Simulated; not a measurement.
# O6Rb2Zr, PBE: a self-consistent calculation at fixed positions

Program: an electronic-structure code (development build), plane waves with its own PAW datasets. The cell is a known structure type with other elements put in, then strained and with its atoms displaced. It was generated, and needn't be a real material.

## Input

Lengths are in Å, energies in eV and positions fractional. Keys for the starting density, mixing and convergence are left out.

```yaml
crystal:
  lattice:
    - [5.878274, 0.005114, -0.071144]
    - [-2.934708, 5.110175, -0.032629]
    - [-0.055668, -0.061621, 4.275785]
  atoms:
    - { symbol: O, position: [0.193295, 0.834708, 0.172965] }
    - { symbol: O, position: [0.184851, 0.363559, 0.224999] }
    - { symbol: O, position: [0.645668, 0.845685, 0.201812] }
    - { symbol: O, position: [0.806332, 0.131079, 0.795828] }
    - { symbol: O, position: [0.32434, 0.181175, 0.78779] }
    - { symbol: O, position: [0.840732, 0.661438, 0.803272] }
    - { symbol: Rb, position: [0.317961, 0.670284, 0.686563] }
    - { symbol: Rb, position: [0.678628, 0.331559, 0.329491] }
    - { symbol: Zr, position: [0.984834, 0.982099, 0.998499] }
kpoints:
  mp_grid: { grid: [4, 4, 4], shift: [0.0, 0.5, 0.5] }
magnetization:
  spin_polarized: false
scf:
  occupations: { method: fermi_dirac }
  lower_state_search: "off"
hamiltonian:
  pseudopotentials: { kind: paw }
  xc: pbe
basis:
  ecutwfc: 420
```

## Result

- Free energy: -14112.9525 eV per cell, -1568.1058 eV per atom (its zero depends on the PAW datasets)
- Energy extrapolated to zero smearing: -14112.6827 eV per cell
- Valence electrons: 66
- k-points at the start of the run: 32
- Spin: not polarised

Electrons near each atom are the smooth valence density's integral over a sphere (radii in Å: O 0.95, Rb 1.40, Zr 1.40). The spheres may overlap, only waves up to 11 Å⁻¹ are summed, and the values aren't ionic charges.

| Atom | Electrons |
|---|---|
| O 1 | 5.46 |
| O 2 | 5.37 |
| O 3 | 5.45 |
| O 4 | 5.53 |
| O 5 | 5.43 |
| O 6 | 5.60 |
| Rb 7 | 7.58 |
| Rb 8 | 7.55 |
| Zr 9 | 11.55 |

Long-wave Fourier components of the smooth valence density, as its integral over the cell times exp(-iG·r), in electrons:

| h k l | d, Å | Re | Im |
|---|---|---|---|
| 0 1 0 | 5.111 | 7.77 | 1.81 |
| 1 0 0 | 5.098 | 6.34 | -0.13 |
| 1 -1 0 | 5.092 | 4.98 | 1.24 |
| 0 0 1 | 4.274 | 12.2 | 0.68 |
| 1 0 -1 | 3.334 | 10.1 | -1.20 |
| 0 1 -1 | 3.324 | 10.6 | 1.90 |
| 1 -1 -1 | 3.286 | 7.14 | -2.28 |
| 1 -1 1 | 3.261 | 10.9 | 1.27 |
| 0 1 1 | 3.235 | 10.3 | 3.88 |
| 1 0 1 | 3.219 | 8.16 | 1.65 |
| 1 1 0 | 2.949 | 5.03 | 3.44 |
| 1 -2 0 | 2.946 | 5.26 | 2.91 |
| 2 -1 0 | 2.938 | 5.68 | -1.50 |
| 0 2 0 | 2.556 | -7.15 | 1.65 |

This state isn't known to be the ground state.
